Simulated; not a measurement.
# Tm, r2SCAN: a self-consistent calculation at fixed positions

Program: an electronic-structure code (development build), plane waves with its own PAW datasets. The cell is a known structure type with other elements put in, then strained and with its atoms displaced. It was generated, and needn't be a real material.

## Input

Lengths are in Å, energies in eV and positions fractional. Keys for the starting density, mixing and convergence are left out.

```yaml
crystal:
  lattice:
    - [-1.80163, 1.767249, 1.860562]
    - [1.787827, -1.75998, 1.83949]
    - [1.86326, 1.821611, -1.853293]
  atoms:
    - { symbol: Tm, position: [0.967467, 0.935643, 0.89863] }
kpoints:
  mp_grid: { grid: [7, 7, 7], shift: [0.5, 0.5, 0.0] }
magnetization:
  spin_polarized: false
scf:
  occupations: { method: fermi_dirac, width: 0.0113 }
  lower_state_search: standard
hamiltonian:
  pseudopotentials: { kind: paw }
  xc: r2scan
basis:
  ecutwfc: 500
```

## Result

- Free energy: -12921.5657 eV per cell, -12921.5657 eV per atom (its zero depends on the PAW datasets)
- Energy extrapolated to zero smearing: -12921.5627 eV per cell
- Valence electrons: 23
- k-points at the start of the run: 172
- Spin: not polarised

Electrons near each atom are the smooth valence density's integral over a sphere (radii in Å: Tm 1.40). The spheres may overlap, only waves up to 11 Å⁻¹ are summed, and the values aren't ionic charges.

| Atom | Electrons |
|---|---|
| Tm 1 | 21.10 |

Long-wave Fourier components of the smooth valence density, as its integral over the cell times exp(-iG·r), in electrons:

| h k l | d, Å | Re | Im |
|---|---|---|---|
| 1 0 -1 | 2.608 | 13.1 | -6.04 |
| 0 0 1 | 2.603 | 11.6 | 8.57 |
| 0 1 0 | 2.588 | 13.2 | 5.64 |
| 1 0 0 | 2.581 | 14.0 | 2.91 |
| 0 1 -1 | 2.570 | 13.9 | -3.29 |
| 1 -1 0 | 2.516 | 13.8 | -2.79 |
| 1 1 -1 | 1.850 | 10.8 | -0.30 |
| 1 -1 -1 | 1.825 | 7.14 | -7.91 |
| 1 -1 1 | 1.794 | 9.47 | 4.42 |
| 1 1 -2 | 1.510 | 6.48 | -5.08 |
| 1 0 -2 | 1.509 | 3.95 | -7.21 |
| 1 1 0 | 1.506 | 6.73 | 4.69 |
| 0 1 1 | 1.504 | 4.13 | 7.06 |
| 2 0 -1 | 1.496 | 7.91 | -1.83 |

This state isn't known to be the ground state.
